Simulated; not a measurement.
# Ag2Zr2, PBE: a self-consistent calculation at fixed positions

Program: an electronic-structure code (development build), plane waves with its own PAW datasets. The cell is strained, with displaced atoms. It was generated, and needn't be a real material.

## Input

Lengths are in Å, energies in eV and positions fractional. Keys for the starting density, mixing and convergence are left out.

```yaml
crystal:
  lattice:
    - [3.56325, 0.006944, -0.011578]
    - [0.006944, 3.504649, -0.011364]
    - [-0.022044, -0.021636, 6.729527]
  atoms:
    - { symbol: Ag, position: [0.042722, 0.446002, 0.151792] }
    - { symbol: Ag, position: [0.517181, 0.946021, 0.91446] }
    - { symbol: Zr, position: [0.968347, 0.557016, 0.652256] }
    - { symbol: Zr, position: [0.532995, 0.042658, 0.350982] }
kpoints:
  mp_grid: { grid: [5, 5, 3], shift: [0.0, 0.5, 0.0] }
magnetization:
  spin_polarized: false
scf:
  occupations: { method: fermi_dirac }
  lower_state_search: "off"
hamiltonian:
  pseudopotentials: { kind: paw }
  xc: pbe
basis:
  ecutwfc: 420
```

## Result

- Free energy: -23548.5860 eV per cell, -5887.1465 eV per atom (its zero depends on the PAW datasets)
- Energy extrapolated to zero smearing: -23548.5434 eV per cell
- Valence electrons: 62
- k-points at the start of the run: 38
- Spin: not polarised

Electrons near each atom are the smooth valence density's integral over a sphere (radii in Å: Ag 1.40, Zr 1.40). The spheres may overlap, only waves up to 11 Å⁻¹ are summed, and the values aren't ionic charges.

| Atom | Electrons |
|---|---|
| Ag 1 | 18.23 |
| Ag 2 | 18.12 |
| Zr 3 | 9.90 |
| Zr 4 | 10.04 |

Long-wave Fourier components of the smooth valence density, as its integral over the cell times exp(-iG·r), in electrons:

| h k l | d, Å | Re | Im |
|---|---|---|---|
| 0 0 1 | 6.729 | 13.0 | -5.16 |
| 1 0 0 | 3.563 | -0.45 | 0.64 |
| 0 1 0 | 3.505 | 0.24 | 0.58 |
| 0 0 2 | 3.365 | -2.14 | -0.75 |
| 1 0 -1 | 3.158 | -0.26 | 4.83 |
| 1 0 1 | 3.140 | -7.29 | -9.38 |
| 0 1 -1 | 3.116 | 12.1 | -5.90 |
| 0 1 1 | 3.100 | -5.55 | 7.77 |
| 1 1 0 | 2.503 | -29.9 | -0.42 |
| 1 -1 0 | 2.494 | -26.9 | 8.12 |
| 1 0 -2 | 2.454 | -4.84 | 28.2 |
| 1 0 2 | 2.438 | -12.2 | -26.1 |
| 0 1 -2 | 2.435 | 11.9 | -23.3 |
| 0 1 2 | 2.419 | 4.27 | 28.5 |

This state isn't known to be the ground state.
